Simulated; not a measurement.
# Rb4Se6Ge2, PBE with spin-orbit coupling: a self-consistent calculation at fixed positions

Program: an electronic-structure code (development build), plane waves with its own PAW datasets. The cell matches entry 8104146 of the Crystallography Open Database, at 0.995 times its volume per atom.

## Input

Lengths are in Å, energies in eV and positions fractional. Keys for the starting density, mixing and convergence are left out.

```yaml
crystal:
  lattice:
    - [0.0, 7.121859, 0.0]
    - [6.931657, -3.56093, 0.0]
    - [-1.298399, 3.56093, -8.224085]
  atoms:
    - { symbol: Rb, position: [0.8099, 0.4377, 0.8179] }
    - { symbol: Rb, position: [0.1901, 0.5623, 0.1821] }
    - { symbol: Se, position: [0.1117, 0.8156, 0.5922] }
    - { symbol: Se, position: [0.8883, 0.1844, 0.4078] }
    - { symbol: Ge, position: [0.1197, 0.054, 0.8146] }
    - { symbol: Ge, position: [0.8803, 0.946, 0.1854] }
    - { symbol: Se, position: [0.2864, 0.0, 0.0] }
    - { symbol: Se, position: [0.7136, 0.0, 0.0] }
    - { symbol: Rb, position: [0.586, 0.8029, 0.6309] }
    - { symbol: Rb, position: [0.414, 0.1971, 0.3691] }
    - { symbol: Se, position: [0.2984, 0.372, 0.7752] }
    - { symbol: Se, position: [0.7016, 0.628, 0.2248] }
kpoints:
  mp_grid: { grid: [3, 3, 3], shift: [0.0, 0.0, 0.5] }
magnetization:
  noncollinear: true
  spin_orbit: true
scf:
  occupations: { method: fermi_dirac }
hamiltonian:
  pseudopotentials: { kind: paw_fr }
  xc: pbe
basis:
  ecutwfc: 420
```

## Result

- Free energy: -54487.1033 eV per cell, -4540.5919 eV per atom (its zero depends on the PAW datasets)
- Energy extrapolated to zero smearing: -54487.1010 eV per cell
- Valence electrons: 160
- k-points at the start of the run: 27 (the crystal's symmetry wasn't imposed)
- Spin: spinor wavefunctions, with every site's spin moment under 0.01 μB

Electrons near each atom are the smooth valence density's integral over a sphere (radii in Å: Rb 1.40, Se 1.40, Ge 1.40). The spheres may overlap, only waves up to 11 Å⁻¹ are summed, and the values aren't ionic charges.

| Atom | Electrons |
|---|---|
| Rb 1 | 7.45 |
| Rb 2 | 7.45 |
| Se 3 | 15.07 |
| Se 4 | 15.07 |
| Ge 5 | 13.02 |
| Ge 6 | 13.02 |
| Se 7 | 14.95 |
| Se 8 | 14.95 |
| Rb 9 | 7.44 |
| Rb 10 | 7.44 |
| Se 11 | 15.08 |
| Se 12 | 15.08 |

Long-wave Fourier components of the smooth valence density, as its integral over the cell times exp(-iG·r), in electrons:

| h k l | d, Å | Re | Im |
|---|---|---|---|
| 0 0 1 | 8.224 | 15.8 | 0.00 |
| 0 1 0 | 6.847 | 35.9 | 0.00 |
| 1 -1 1 | 6.046 | 18.1 | 0.00 |
| 1 0 0 | 6.046 | 18.1 | 0.00 |
| 1 -1 0 | 5.761 | 26.8 | 0.00 |
| 1 0 1 | 5.761 | 26.8 | 0.00 |
| 0 1 -1 | 5.719 | 7.75 | 0.00 |
| 0 1 1 | 4.900 | 24.4 | 0.00 |
| 1 -1 2 | 4.297 | -42.7 | 0.00 |
| 1 0 -1 | 4.297 | -42.7 | 0.00 |
| 0 0 2 | 4.112 | -11.9 | 0.00 |
| 1 0 2 | 4.001 | -2.56 | 0.00 |
| 1 -1 -1 | 4.001 | -2.56 | 0.00 |
| 1 -2 1 | 3.856 | 6.53 | 0.00 |

This state isn't known to be the ground state.
